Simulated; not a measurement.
# F6FeSn, PBE: a self-consistent calculation at fixed positions

Program: an electronic-structure code (development build), plane waves with its own PAW datasets. The cell matches entry 1537432 of the Crystallography Open Database, at 1.027 times its volume per atom.

## Input

Lengths are in Å, energies in eV and positions fractional. Keys for the starting density, mixing and convergence are left out.

```yaml
crystal:
  lattice:
    - [5.316477, 0.0, 0.0]
    - [-2.658239, 4.604211, 0.0]
    - [-2.658239, 1.534737, 4.729012]
  atoms:
    - { symbol: F, position: [0.421, 0.981, 0.249] }
    - { symbol: F, position: [0.019, 0.191, 0.249] }
    - { symbol: F, position: [0.809, 0.579, 0.249] }
    - { symbol: F, position: [0.579, 0.019, 0.751] }
    - { symbol: F, position: [0.981, 0.809, 0.751] }
    - { symbol: F, position: [0.191, 0.421, 0.751] }
    - { symbol: Fe, position: [0.5, 0.5, 0.5] }
    - { symbol: Sn, position: [0.0, 0.0, 0.0] }
kpoints:
  mp_grid: { grid: [4, 4, 4], shift: [0.0, 0.0, 0.0] }
magnetization:
  spin_polarized: false
scf:
  occupations: { method: fermi_dirac }
  lower_state_search: "off"
hamiltonian:
  pseudopotentials: { kind: paw }
  xc: pbe
basis:
  ecutwfc: 420
```

## Result

- Free energy: -15351.6467 eV per cell, -1918.9558 eV per atom (its zero depends on the PAW datasets)
- Energy extrapolated to zero smearing: -15351.4887 eV per cell
- Valence electrons: 72
- k-points at the start of the run: 14
- Spin: not polarised

Electrons near each atom are the smooth valence density's integral over a sphere (radii in Å: F 0.96, Fe 1.40, Sn 1.40). The spheres may overlap, only waves up to 11 Å⁻¹ are summed, and the values aren't ionic charges.

| Atom | Electrons |
|---|---|
| F 1 | 6.66 |
| F 2 | 6.66 |
| F 3 | 6.66 |
| F 4 | 6.66 |
| F 5 | 6.66 |
| F 6 | 6.66 |
| Fe 7 | 14.53 |
| Sn 8 | 12.57 |

Long-wave Fourier components of the smooth valence density, as its integral over the cell times exp(-iG·r), in electrons:

| h k l | d, Å | Re | Im |
|---|---|---|---|
| 0 0 1 | 4.729 | -2.64 | 0.00 |
| 0 1 0 | 4.379 | 3.04 | 0.00 |
| 1 0 0 | 4.379 | 3.04 | 0.00 |
| 1 -1 -1 | 4.379 | 3.04 | 0.00 |
| 0 1 1 | 3.862 | 17.9 | 0.00 |
| 1 0 -1 | 3.862 | 17.9 | 0.00 |
| 1 -1 0 | 3.862 | 17.9 | 0.00 |
| 0 1 -1 | 2.810 | 22.0 | 0.00 |
| 1 0 1 | 2.810 | 22.0 | 0.00 |
| 1 -1 -2 | 2.810 | 22.0 | 0.00 |
| 1 1 0 | 2.658 | 4.29 | 0.00 |
| 1 -2 -1 | 2.658 | 4.29 | 0.00 |
| 2 -1 -1 | 2.658 | 4.29 | 0.00 |
| 0 1 2 | 2.416 | -7.88 | 0.00 |

This state isn't known to be the ground state.
